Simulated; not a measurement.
# ReMgSr2O6, PBEsol +U: a self-consistent calculation at fixed positions

Program: an electronic-structure code (development build), plane waves with its own PAW datasets. The cell is a known structure type with other elements put in, at an estimated volume. It was generated, and needn't be a real material.

## Input

Lengths are in Å, energies in eV and positions fractional. Keys for the starting density, mixing and convergence are left out.

```yaml
crystal:
  lattice:
    - [0.0, 4.05247953, 4.05247953]
    - [4.05247953, 0.0, 4.05247953]
    - [4.05247953, 4.05247953, 0.0]
  atoms:
    - { symbol: Re, position: [0.0, 0.0, 0.0], spin: 1.0 }
    - { symbol: Mg, position: [0.5, 0.5, 0.5] }
    - { symbol: Sr, position: [0.25, 0.25, 0.25] }
    - { symbol: Sr, position: [0.75, 0.75, 0.75] }
    - { symbol: O, position: [0.75910063, 0.24089937, 0.24089937] }
    - { symbol: O, position: [0.24089937, 0.75910063, 0.75910063] }
    - { symbol: O, position: [0.24089937, 0.75910063, 0.24089937] }
    - { symbol: O, position: [0.75910063, 0.24089937, 0.75910063] }
    - { symbol: O, position: [0.24089937, 0.24089937, 0.75910063] }
    - { symbol: O, position: [0.75910063, 0.75910063, 0.24089937] }
kpoints:
  mp_grid: { grid: [4, 4, 4], shift: [0.0, 0.0, 0.0] }
magnetization:
  spin_polarized: true
scf:
  occupations: { method: fermi_dirac, width: 0.0314 }
hamiltonian:
  pseudopotentials: { kind: paw }
  xc: pbesol
  hubbard:
    projectors: all-electron-ortho-atomic
    sites: [{ species: Re, l: d, u_eff: 2.39 }]
basis:
  ecutwfc: 420
```

## Result

- Free energy: -23005.6967 eV per cell, -2300.5697 eV per atom (its zero depends on the PAW datasets)
- Energy extrapolated to zero smearing: -23005.6938 eV per cell
- Valence electrons: 81
- k-points at the start of the run: 36 (the crystal's symmetry wasn't imposed)
- Spin: collinear
- Total spin moment of the cell: about 1.0 μB

Electrons near each atom are the smooth valence density's integral over a sphere (radii in Å: Re 1.40, Mg 1.40, Sr 1.40, O 0.95). The spheres may overlap, only waves up to 11 Å⁻¹ are summed, and the values aren't ionic charges. The spin moments are the program's own, from other spheres that don't overlap.

| Atom | Electrons | Spin moment, μB |
|---|---|---|
| Re 1 | 14.41 | 0.50 |
| Mg 2 | 9.56 | 0.00 |
| Sr 3 | 7.98 | 0.01 |
| Sr 4 | 7.98 | 0.01 |
| O 5 | 5.68 | 0.01 |
| O 6 | 5.68 | 0.01 |
| O 7 | 5.68 | 0.01 |
| O 8 | 5.68 | 0.01 |
| O 9 | 5.68 | 0.01 |
| O 10 | 5.68 | 0.01 |

Eigenvalues of the Hubbard occupation matrices (spin up; spin down):

- Re 1 5d: 0.43 0.43 0.53 0.53 0.87; 0.36 0.39 0.39 0.42 0.42

Long-wave Fourier components of the smooth valence density, as its integral over the cell times exp(-iG·r), in electrons:

| h k l | d, Å | Re | Im |
|---|---|---|---|
| 0 0 1 | 4.679 | 4.66 | 0.00 |
| 0 1 0 | 4.679 | 4.65 | 0.00 |
| 1 0 0 | 4.679 | 4.66 | 0.00 |
| 1 1 1 | 4.679 | 4.66 | 0.00 |
| 0 1 1 | 4.053 | 16.3 | 0.00 |
| 1 0 1 | 4.053 | 16.3 | 0.00 |
| 1 1 0 | 4.053 | 16.3 | 0.00 |
| 0 1 -1 | 2.865 | 14.6 | 0.00 |
| 1 0 -1 | 2.865 | 14.7 | 0.00 |
| 1 1 2 | 2.865 | 14.7 | 0.00 |
| 1 -1 0 | 2.865 | 14.6 | 0.00 |
| 1 2 1 | 2.865 | 14.6 | 0.00 |
| 2 1 1 | 2.865 | 14.7 | 0.00 |
| 0 1 2 | 2.444 | -0.61 | 0.00 |

This state isn't known to be the ground state.
